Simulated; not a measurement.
# PbGeTeS3Li2, a composed functional: a self-consistent calculation at fixed positions

Program: an electronic-structure code (development build), plane waves with its own PAW datasets. The cell is a crystal's, with a point defect. It was generated, and needn't be a real material.

## Input

Lengths are in Å, energies in eV and positions fractional. Keys for the starting density, mixing and convergence are left out.

```yaml
crystal:
  lattice:
    - [-3.330122, 3.31309, 3.922285]
    - [3.319585, -3.340489, 3.936457]
    - [3.324004, 3.334371, -3.945313]
  atoms:
    - { symbol: Pb, position: [0.999868, 0.993154, 0.989813] }
    - { symbol: Ge, position: [0.498592, 0.497959, 0.998896] }
    - { symbol: Te, position: [0.468702, 0.468997, 0.60961] }
    - { symbol: S, position: [0.537352, 0.152322, 0.007884] }
    - { symbol: S, position: [0.855158, 0.858156, 0.395104] }
    - { symbol: S, position: [0.146122, 0.542894, 0.003233] }
    - { symbol: Li, position: [0.750588, 0.250542, 0.49973] }
    - { symbol: Li, position: [0.250072, 0.7601, 0.509766] }
kpoints:
  mp_grid: { grid: [4, 4, 4], shift: [0.0, 0.0, 0.0] }
magnetization:
  spin_polarized: false
scf:
  occupations: { method: fermi_dirac }
  lower_state_search: "off"
hamiltonian:
  pseudopotentials: { kind: paw }
  xc:
    exchange: { pbe: { weight: 1.0, kappa: 1.239, mu: 0.2664 } }
    correlation: pbe
total_charge: 2
basis:
  ecutwfc: 420
```

## Result

- Free energy: -26524.4395 eV per cell, -3315.5549 eV per atom (its zero depends on the PAW datasets)
- Energy extrapolated to zero smearing: -26524.3264 eV per cell
- Valence electrons: 66
- k-points at the start of the run: 36
- Spin: not polarised

Electrons near each atom are the smooth valence density's integral over a sphere (radii in Å: Pb 1.40, Ge 1.40, Te 1.40, S 1.32, Li 1.40). The spheres may overlap, only waves up to 11 Å⁻¹ are summed, and the values aren't ionic charges.

| Atom | Electrons |
|---|---|
| Pb 1 | 11.66 |
| Ge 2 | 13.48 |
| Te 3 | 14.19 |
| S 4 | 5.21 |
| S 5 | 5.18 |
| S 6 | 5.17 |
| Li 7 | 2.76 |
| Li 8 | 2.73 |

Long-wave Fourier components of the smooth valence density, as its integral over the cell times exp(-iG·r), in electrons:

| h k l | d, Å | Re | Im |
|---|---|---|---|
| 0 1 -1 | 5.093 | 1.04 | 6.17 |
| 1 0 -1 | 5.080 | 0.82 | 5.44 |
| 0 1 0 | 5.067 | -12.6 | -1.16 |
| 1 0 0 | 5.058 | -12.6 | -1.57 |
| 1 -1 0 | 4.703 | 27.5 | -0.77 |
| 0 0 1 | 4.695 | 12.9 | 5.85 |
| 1 1 -1 | 3.929 | 5.95 | -6.66 |
| 1 -1 1 | 3.324 | 7.10 | 4.76 |
| 1 -1 -1 | 3.322 | 7.13 | -5.75 |
| 1 1 -2 | 3.023 | 19.1 | 14.8 |
| 0 2 -1 | 3.020 | 16.8 | -14.4 |
| 2 0 -1 | 3.011 | 17.1 | -14.6 |
| 1 1 0 | 3.003 | 26.9 | 11.4 |
| 1 -2 1 | 2.787 | 3.41 | -9.58 |

This state isn't known to be the ground state.
